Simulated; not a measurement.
# TbCl, r2SCAN: a self-consistent calculation at fixed positions

Program: an electronic-structure code (development build), plane waves with its own PAW datasets. The cell is a known structure type with other elements put in, at an estimated volume. It was generated, and needn't be a real material.

## Input

Lengths are in Å, energies in eV and positions fractional. Keys for the starting density, mixing and convergence are left out.

```yaml
crystal:
  lattice:
    - [0.0, 2.918768, 2.918768]
    - [2.918768, 0.0, 2.918768]
    - [2.918768, 2.918768, 0.0]
  atoms:
    - { symbol: Tb, position: [0.0, 0.0, 0.0] }
    - { symbol: Cl, position: [0.5, 0.5, 0.5] }
kpoints:
  mp_grid: { grid: [5, 5, 5], shift: [0.0, 0.0, 0.0] }
magnetization:
  spin_polarized: false
scf:
  occupations: { method: fermi_dirac }
  lower_state_search: standard
hamiltonian:
  pseudopotentials: { kind: paw }
  xc: r2scan
basis:
  ecutwfc: 500
```

## Result

- Free energy: -11038.0778 eV per cell, -5519.0389 eV per atom (its zero depends on the PAW datasets)
- Energy extrapolated to zero smearing: -11037.9868 eV per cell
- Valence electrons: 26
- k-points at the start of the run: 63 (the crystal's symmetry wasn't imposed)
- Spin: not polarised

Electrons near each atom are the smooth valence density's integral over a sphere (radii in Å: Tb 1.40, Cl 1.28). The spheres may overlap, only waves up to 11 Å⁻¹ are summed, and the values aren't ionic charges.

| Atom | Electrons |
|---|---|
| Tb 1 | 16.87 |
| Cl 2 | 6.30 |

Long-wave Fourier components of the smooth valence density, as its integral over the cell times exp(-iG·r), in electrons:

| h k l | d, Å | Re | Im |
|---|---|---|---|
| 0 0 1 | 3.370 | 8.63 | 0.00 |
| 0 1 0 | 3.370 | 8.64 | 0.00 |
| 1 0 0 | 3.370 | 8.63 | 0.00 |
| 1 1 1 | 3.370 | 8.63 | 0.00 |
| 0 1 1 | 2.919 | 14.7 | 0.00 |
| 1 0 1 | 2.919 | 14.7 | 0.00 |
| 1 1 0 | 2.919 | 14.7 | 0.00 |
| 1 2 1 | 2.064 | 9.67 | 0.00 |
| 2 1 1 | 2.064 | 9.68 | 0.00 |
| 0 1 -1 | 2.064 | 9.67 | 0.00 |
| 1 0 -1 | 2.064 | 9.68 | 0.00 |
| 1 1 2 | 2.064 | 9.68 | 0.00 |
| 1 -1 0 | 2.064 | 9.67 | 0.00 |
| 0 1 2 | 1.760 | 5.65 | 0.00 |

This state isn't known to be the ground state.
